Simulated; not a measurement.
# Ge2H2Sr, r2SCAN: a self-consistent calculation at fixed positions

Program: an electronic-structure code (development build), plane waves with its own PAW datasets. The cell is a known structure type with other elements put in, then strained and with its atoms displaced. It was generated, and needn't be a real material.

## Input

Lengths are in Å, energies in eV and positions fractional. Keys for the starting density, mixing and convergence are left out.

```yaml
crystal:
  lattice:
    - [2.185088, 3.786117, -0.003922]
    - [-2.19537, 3.792054, -0.007707]
    - [0.004048, -0.007181, 4.730191]
  atoms:
    - { symbol: Ge, position: [0.346547, 0.359186, 0.47407] }
    - { symbol: Ge, position: [0.674323, 0.652775, 0.539426] }
    - { symbol: H, position: [0.294761, 0.373495, 0.113616] }
    - { symbol: H, position: [0.653952, 0.6707, 0.861225] }
    - { symbol: Sr, position: [0.004521, 0.001964, 0.003213] }
kpoints:
  mp_grid: { grid: [5, 5, 4], shift: [0.5, 0.5, 0.5] }
magnetization:
  spin_polarized: false
scf:
  occupations: { method: fermi_dirac, width: 0.1103 }
  lower_state_search: "off"
hamiltonian:
  pseudopotentials: { kind: paw }
  xc: r2scan
basis:
  ecutwfc: 500
```

## Result

- Free energy: -12193.3724 eV per cell, -2438.6745 eV per atom (its zero depends on the PAW datasets)
- Energy extrapolated to zero smearing: -12193.3422 eV per cell
- Valence electrons: 40
- k-points at the start of the run: 50
- Spin: not polarised

Electrons near each atom are the smooth valence density's integral over a sphere (radii in Å: Ge 1.40, H 0.66, Sr 1.40). The spheres may overlap, only waves up to 11 Å⁻¹ are summed, and the values aren't ionic charges.

| Atom | Electrons |
|---|---|
| Ge 1 | 13.15 |
| Ge 2 | 13.30 |
| H 3 | 0.67 |
| H 4 | 0.73 |
| Sr 5 | 8.03 |

Long-wave Fourier components of the smooth valence density, as its integral over the cell times exp(-iG·r), in electrons:

| h k l | d, Å | Re | Im |
|---|---|---|---|
| 0 0 1 | 4.730 | -15.1 | 0.94 |
| 0 1 0 | 3.797 | -8.27 | 0.54 |
| 1 1 0 | 3.789 | -2.97 | 0.60 |
| 1 0 0 | 3.788 | -6.03 | 0.43 |
| 0 1 -1 | 2.965 | 19.1 | 0.05 |
| 1 1 -1 | 2.962 | 6.63 | -0.20 |
| 1 0 -1 | 2.957 | 17.9 | -0.34 |
| 1 0 1 | 2.957 | 9.62 | -1.25 |
| 0 1 1 | 2.957 | 11.4 | -0.76 |
| 1 1 1 | 2.953 | 15.3 | -1.74 |
| 0 0 2 | 2.365 | 18.5 | -1.40 |
| 1 2 0 | 2.191 | 18.8 | -2.39 |
| 1 -1 0 | 2.190 | 19.4 | -0.18 |
| 2 1 0 | 2.186 | 19.1 | -2.60 |

This state isn't known to be the ground state.
